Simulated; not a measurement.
# Al2F2Cl2, a composed functional: a self-consistent calculation at fixed positions

Program: an electronic-structure code (development build), plane waves with its own PAW datasets. The cell is a known structure type with other elements put in, at an estimated volume. It was generated, and needn't be a real material.

## Input

Lengths are in Å, energies in eV and positions fractional. Keys for the starting density, mixing and convergence are left out.

```yaml
crystal:
  lattice:
    - [3.690855, 0.0, 0.0]
    - [0.0, 3.68066, 0.0]
    - [0.0, 0.0, 7.820127]
  atoms:
    - { symbol: Al, position: [0.0, 0.5, 0.07] }
    - { symbol: Al, position: [0.5, 0.0, 0.93] }
    - { symbol: F, position: [0.0, 0.0, 0.94] }
    - { symbol: F, position: [0.5, 0.5, 0.06] }
    - { symbol: Cl, position: [0.0, 0.0, 0.3] }
    - { symbol: Cl, position: [0.5, 0.5, 0.7] }
kpoints:
  mp_grid: { grid: [5, 5, 3], shift: [0.0, 0.0, 0.5] }
magnetization:
  spin_polarized: false
scf:
  occupations: { method: cold, width: 0.0694 }
  lower_state_search: "off"
hamiltonian:
  pseudopotentials: { kind: paw }
  xc: { exchange: r2scan, correlation: pbesol }
basis:
  ecutwfc: 500
```

## Result

- Free energy: -4881.4790 eV per cell, -813.5798 eV per atom (its zero depends on the PAW datasets)
- Energy extrapolated to zero smearing: -4881.4791 eV per cell
- Valence electrons: 34
- k-points at the start of the run: 18
- Spin: not polarised

Electrons near each atom are the smooth valence density's integral over a sphere (radii in Å: Al 1.40, F 0.96, Cl 1.28). The spheres may overlap, only waves up to 11 Å⁻¹ are summed, and the values aren't ionic charges.

| Atom | Electrons |
|---|---|
| Al 1 | 2.81 |
| Al 2 | 2.81 |
| F 3 | 6.89 |
| F 4 | 6.89 |
| Cl 5 | 6.23 |
| Cl 6 | 6.23 |

Long-wave Fourier components of the smooth valence density, as its integral over the cell times exp(-iG·r), in electrons:

| h k l | d, Å | Re | Im |
|---|---|---|---|
| 0 0 1 | 7.820 | 12.5 | 0.00 |
| 0 0 2 | 3.910 | 2.37 | 0.00 |
| 1 0 1 | 3.338 | 0.00 | -3.93 |
| 1 0 -1 | 3.338 | 0.00 | 3.93 |
| 0 1 1 | 3.330 | 0.00 | -3.18 |
| 0 1 -1 | 3.330 | 0.00 | 3.18 |
| 1 0 2 | 2.684 | 0.00 | 9.97 |
| 1 0 -2 | 2.684 | 0.00 | -9.97 |
| 0 1 2 | 2.680 | 0.00 | 10.5 |
| 0 1 -2 | 2.680 | 0.00 | -10.5 |
| 0 0 3 | 2.607 | 8.82 | 0.00 |
| 1 1 0 | 2.606 | 15.1 | 0.00 |
| 1 -1 0 | 2.606 | 15.1 | 0.00 |
| 1 1 1 | 2.473 | 7.25 | 0.00 |

This state isn't known to be the ground state.
